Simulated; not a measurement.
# Te4CdAl2, a composed functional: a self-consistent calculation at fixed positions

Program: an electronic-structure code (development build), plane waves with its own PAW datasets. The cell is disordered. It was generated, and needn't be a real material.

## Input

Lengths are in Å, energies in eV and positions fractional. Keys for the starting density, mixing and convergence are left out.

```yaml
crystal:
  lattice:
    - [6.69469, -0.97093, 0.900111]
    - [0.137451, 6.495984, 0.251383]
    - [0.957289, -0.386995, 5.629921]
  atoms:
    - { symbol: Te, position: [0.721548, 0.793108, 0.29169] }
    - { symbol: Te, position: [0.174558, 0.64338, 0.376775] }
    - { symbol: Te, position: [0.358985, 0.095611, 0.557575] }
    - { symbol: Te, position: [0.123343, 0.155888, 0.14879] }
    - { symbol: Cd, position: [0.476776, 0.541014, 0.819251] }
    - { symbol: Al, position: [0.701759, 0.027065, 0.814931] }
    - { symbol: Al, position: [0.911657, 0.457652, 0.899698] }
kpoints:
  mp_grid: { grid: [3, 3, 4], shift: [0.0, 0.5, 0.0] }
magnetization:
  spin_polarized: false
scf:
  occupations: { method: cold, width: 0.0569 }
  lower_state_search: "off"
hamiltonian:
  pseudopotentials: { kind: paw }
  xc: { exchange: r2scan, correlation: pbesol }
basis:
  ecutwfc: 500
```

## Result

- Free energy: -37375.6640 eV per cell, -5339.3806 eV per atom (its zero depends on the PAW datasets)
- Energy extrapolated to zero smearing: -37375.6641 eV per cell
- Valence electrons: 90
- k-points at the start of the run: 19
- Spin: not polarised

Electrons near each atom are the smooth valence density's integral over a sphere (radii in Å: Te 1.40, Cd 1.40, Al 1.40). The spheres may overlap, only waves up to 11 Å⁻¹ are summed, and the values aren't ionic charges.

| Atom | Electrons |
|---|---|
| Te 1 | 13.92 |
| Te 2 | 13.92 |
| Te 3 | 13.93 |
| Te 4 | 13.90 |
| Cd 5 | 18.51 |
| Al 6 | 1.55 |
| Al 7 | 1.55 |

Long-wave Fourier components of the smooth valence density, as the integral over the cell of the density times exp(-iG·r), in electrons:

| h k l | d, Å | Re | Im |
|---|---|---|---|
| 1 0 0 | 6.460 | -11.7 | -18.9 |
| 0 1 0 | 6.458 | -3.07 | 8.61 |
| 0 0 1 | 5.454 | -8.13 | -9.74 |
| 1 0 1 | 4.975 | 4.15 | -17.9 |
| 1 -1 0 | 4.852 | 23.7 | 5.38 |
| 1 1 0 | 4.328 | -5.59 | -4.69 |
| 0 1 1 | 4.187 | 0.96 | -21.1 |
| 0 1 -1 | 4.147 | -16.2 | 5.57 |
| 1 -1 1 | 4.100 | 24.5 | 12.5 |
| 1 1 1 | 3.799 | 15.9 | 6.58 |
| 1 0 -1 | 3.657 | 0.84 | 30.9 |
| 1 -1 -1 | 3.284 | 10.9 | 9.40 |
| 2 0 1 | 3.243 | -9.93 | 17.8 |
| 2 0 0 | 3.230 | -3.70 | -7.49 |

This state isn't known to be the ground state.
